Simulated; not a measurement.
# Si4Sm2Ag4, r2SCAN: a self-consistent calculation at fixed positions

Program: an electronic-structure code (development build), plane waves with its own PAW datasets. The cell is strained, with displaced atoms. It was generated, and needn't be a real material.

## Input

Lengths are in Å, energies in eV and positions fractional. Keys for the starting density, mixing and convergence are left out.

```yaml
crystal:
  lattice:
    - [-2.140568, 2.17951, 5.480859]
    - [4.24007, 0.077474, -0.046229]
    - [0.154947, 8.661702, 0.082399]
  atoms:
    - { symbol: Si, position: [0.739362, 0.418377, 0.308028] }
    - { symbol: Si, position: [0.789539, 0.42533, 0.776806] }
    - { symbol: Si, position: [0.230919, 0.564278, 0.187896] }
    - { symbol: Si, position: [0.251652, 0.621383, 0.669055] }
    - { symbol: Sm, position: [0.973942, 0.962241, 0.016062] }
    - { symbol: Sm, position: [0.01618, 0.062781, 0.498085] }
    - { symbol: Ag, position: [0.535142, 0.290067, 0.636001] }
    - { symbol: Ag, position: [0.544278, 0.2089, 0.119757] }
    - { symbol: Ag, position: [0.485078, 0.794359, 0.868039] }
    - { symbol: Ag, position: [0.531483, 0.731218, 0.369433] }
kpoints:
  mp_grid: { grid: [4, 5, 3], shift: [0.0, 0.5, 0.0] }
magnetization:
  spin_polarized: false
scf:
  occupations: { method: fermi_dirac }
  lower_state_search: standard
hamiltonian:
  pseudopotentials: { kind: paw }
  xc: r2scan
basis:
  ecutwfc: 500
```

## Result

- Free energy: -49480.2140 eV per cell, -4948.0214 eV per atom (its zero depends on the PAW datasets)
- Energy extrapolated to zero smearing: -49480.0476 eV per cell
- Valence electrons: 124
- k-points at the start of the run: 31
- Spin: not polarised

Electrons near each atom are the smooth valence density's integral over a sphere (radii in Å: Si 1.40, Sm 1.40, Ag 1.40). The spheres may overlap, only waves up to 11 Å⁻¹ are summed, and the values aren't ionic charges.

| Atom | Electrons |
|---|---|
| Si 1 | 3.79 |
| Si 2 | 3.48 |
| Si 3 | 3.22 |
| Si 4 | 3.35 |
| Sm 5 | 13.64 |
| Sm 6 | 13.66 |
| Ag 7 | 18.38 |
| Ag 8 | 18.27 |
| Ag 9 | 18.23 |
| Ag 10 | 18.48 |

Long-wave Fourier components of the smooth valence density, as the integral over the cell of the density times exp(-iG·r), in electrons:

| h k l | d, Å | Re | Im |
|---|---|---|---|
| 0 0 1 | 7.988 | 0.14 | -0.25 |
| 1 0 1 | 5.612 | 2.96 | -1.70 |
| 1 0 0 | 5.435 | -38.7 | 10.6 |
| 1 0 2 | 4.049 | 25.5 | -3.18 |
| 0 0 2 | 3.994 | 12.3 | -3.00 |
| 1 -1 0 | 3.978 | 8.79 | 2.58 |
| 0 1 0 | 3.918 | 16.2 | -1.06 |
| 1 0 -1 | 3.855 | -4.42 | 2.87 |
| 0 1 1 | 3.795 | 10.7 | 3.04 |
| 1 -1 1 | 3.715 | -9.02 | -6.97 |
| 1 -1 -1 | 3.425 | -13.6 | 0.23 |
| 0 1 -1 | 3.294 | 7.98 | 6.22 |
| 0 1 2 | 3.084 | -27.9 | -1.44 |
| 1 -1 2 | 2.974 | -27.0 | 5.77 |

This state isn't known to be the ground state. Spin polarisation was switched off, and a magnetic state may lie much lower.
